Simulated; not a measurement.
# Ag2F8Ca2, a composed functional: a self-consistent calculation at fixed positions

Program: an electronic-structure code (development build), plane waves with its own PAW datasets. The cell is a known structure type with other elements put in, then strained and with its atoms displaced. It was generated, and needn't be a real material.

## Input

Lengths are in Å, energies in eV and positions fractional. Keys for the starting density, mixing and convergence are left out.

```yaml
crystal:
  lattice:
    - [-0.009599, 5.62576, 0.007397]
    - [5.541738, -0.009599, 0.004504]
    - [2.761411, 2.800429, -5.77631]
  atoms:
    - { symbol: Ag, position: [0.017061, 0.989301, 0.01291] }
    - { symbol: Ag, position: [0.762453, 0.249924, 0.505271] }
    - { symbol: F, position: [0.236186, 0.380292, 0.82754] }
    - { symbol: F, position: [0.109667, 0.241951, 0.286657] }
    - { symbol: F, position: [0.90865, 0.833151, 0.803489] }
    - { symbol: F, position: [0.568527, 0.500233, 0.315816] }
    - { symbol: F, position: [0.470785, 0.889425, 0.667588] }
    - { symbol: F, position: [0.670731, 0.086861, 0.174301] }
    - { symbol: F, position: [0.816775, 0.413661, 0.701903] }
    - { symbol: F, position: [0.160604, 0.747228, 0.178199] }
    - { symbol: Ca, position: [0.463719, 0.476907, 0.02755] }
    - { symbol: Ca, position: [0.233745, 0.758125, 0.486577] }
kpoints:
  mp_grid: { grid: [4, 4, 3], shift: [0.5, 0.5, 0.0] }
magnetization:
  spin_polarized: false
scf:
  occupations: { method: fermi_dirac, width: 0.1359 }
  lower_state_search: "off"
hamiltonian:
  pseudopotentials: { kind: paw }
  xc: { exchange: pbe, correlation: lyp }
basis:
  ecutwfc: 420
```

## Result

- Free energy: -25291.7347 eV per cell, -2107.6446 eV per atom (its zero depends on the PAW datasets)
- Energy extrapolated to zero smearing: -25291.4375 eV per cell
- Valence electrons: 114
- k-points at the start of the run: 24
- Spin: not polarised

Electrons near each atom are the smooth valence density's integral over a sphere (radii in Å: Ag 1.40, F 0.96, Ca 1.40). The spheres may overlap, only waves up to 11 Å⁻¹ are summed, and the values aren't ionic charges.

| Atom | Electrons |
|---|---|
| Ag 1 | 18.33 |
| Ag 2 | 18.09 |
| F 3 | 6.68 |
| F 4 | 6.77 |
| F 5 | 6.65 |
| F 6 | 6.68 |
| F 7 | 6.66 |
| F 8 | 6.68 |
| F 9 | 6.68 |
| F 10 | 6.79 |
| Ca 11 | 8.51 |
| Ca 12 | 8.32 |

Long-wave Fourier components of the smooth valence density, as its integral over the cell times exp(-iG·r), in electrons:

| h k l | d, Å | Re | Im |
|---|---|---|---|
| 0 0 1 | 5.782 | 1.67 | -2.91 |
| 1 0 0 | 5.064 | 12.2 | 5.63 |
| 1 0 1 | 5.054 | 7.12 | -12.0 |
| 0 1 0 | 5.001 | 5.93 | -9.78 |
| 0 1 1 | 4.994 | 6.83 | 8.56 |
| 1 -1 0 | 3.955 | -2.02 | 1.59 |
| 1 1 1 | 3.941 | 2.16 | 1.38 |
| 1 -1 -1 | 3.265 | 37.0 | 1.58 |
| 1 -1 1 | 3.263 | 38.6 | -3.73 |
| 1 1 0 | 3.261 | 37.2 | 2.23 |
| 1 1 2 | 3.252 | 35.2 | -4.94 |
| 1 0 -1 | 3.184 | 15.1 | -14.9 |
| 1 0 2 | 3.176 | 11.3 | 8.05 |
| 0 1 -1 | 3.167 | 13.3 | 9.65 |

This state isn't known to be the ground state.
